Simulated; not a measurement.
# Ti4B4, r2SCAN: a self-consistent calculation at fixed positions

Program: an electronic-structure code (development build), plane waves with its own PAW datasets. The cell matches entry 9008946 of the Crystallography Open Database, at 1.003 times its volume per atom.

## Input

Lengths are in Å, energies in eV and positions fractional. Keys for the starting density, mixing and convergence are left out.

```yaml
crystal:
  lattice:
    - [4.564344, 0.0, 0.0]
    - [0.0, 6.12583, 0.0]
    - [0.0, 0.0, 3.062915]
  atoms:
    - { symbol: Ti, position: [0.123, 0.177, 0.25] }
    - { symbol: Ti, position: [0.877, 0.823, 0.75] }
    - { symbol: Ti, position: [0.623, 0.323, 0.75] }
    - { symbol: Ti, position: [0.377, 0.677, 0.25] }
    - { symbol: B, position: [0.603, 0.029, 0.25] }
    - { symbol: B, position: [0.397, 0.971, 0.75] }
    - { symbol: B, position: [0.103, 0.471, 0.75] }
    - { symbol: B, position: [0.897, 0.529, 0.25] }
kpoints:
  mp_grid: { grid: [4, 3, 6], shift: [0.0, 0.0, 0.5] }
magnetization:
  spin_polarized: false
scf:
  occupations: { method: fermi_dirac }
  lower_state_search: "off"
hamiltonian:
  pseudopotentials: { kind: paw }
  xc: r2scan
basis:
  ecutwfc: 500
```

## Result

- Free energy: -10650.9531 eV per cell, -1331.3691 eV per atom (its zero depends on the PAW datasets)
- Energy extrapolated to zero smearing: -10650.8912 eV per cell
- Valence electrons: 60
- k-points at the start of the run: 18
- Spin: not polarised

Electrons near each atom are the smooth valence density's integral over a sphere (radii in Å: Ti 1.40, B 1.15). The spheres may overlap, only waves up to 11 Å⁻¹ are summed, and the values aren't ionic charges.

| Atom | Electrons |
|---|---|
| Ti 1 | 11.21 |
| Ti 2 | 11.21 |
| Ti 3 | 11.21 |
| Ti 4 | 11.21 |
| B 5 | 3.16 |
| B 6 | 3.16 |
| B 7 | 3.16 |
| B 8 | 3.16 |

Long-wave Fourier components of the smooth valence density, as its integral over the cell times exp(-iG·r), in electrons:

| h k l | d, Å | Re | Im |
|---|---|---|---|
| 1 1 0 | 3.660 | 4.96 | 0.00 |
| 1 -1 0 | 3.660 | 4.96 | 0.00 |
| 0 2 0 | 3.063 | -12.6 | 0.00 |
| 1 0 1 | 2.543 | -14.9 | 0.00 |
| 1 0 -1 | 2.543 | 14.9 | 0.00 |
| 1 2 0 | 2.543 | -13.0 | 0.00 |
| 1 -2 0 | 2.543 | 13.0 | 0.00 |
| 1 1 1 | 2.349 | -14.3 | 0.00 |
| 1 1 -1 | 2.349 | 14.3 | 0.00 |
| 1 -1 1 | 2.349 | 14.3 | 0.00 |
| 1 -1 -1 | 2.349 | -14.3 | 0.00 |
| 2 0 0 | 2.282 | 1.33 | 0.00 |
| 0 2 1 | 2.166 | -17.6 | 0.00 |
| 0 2 -1 | 2.166 | 17.6 | 0.00 |

This state isn't known to be the ground state.
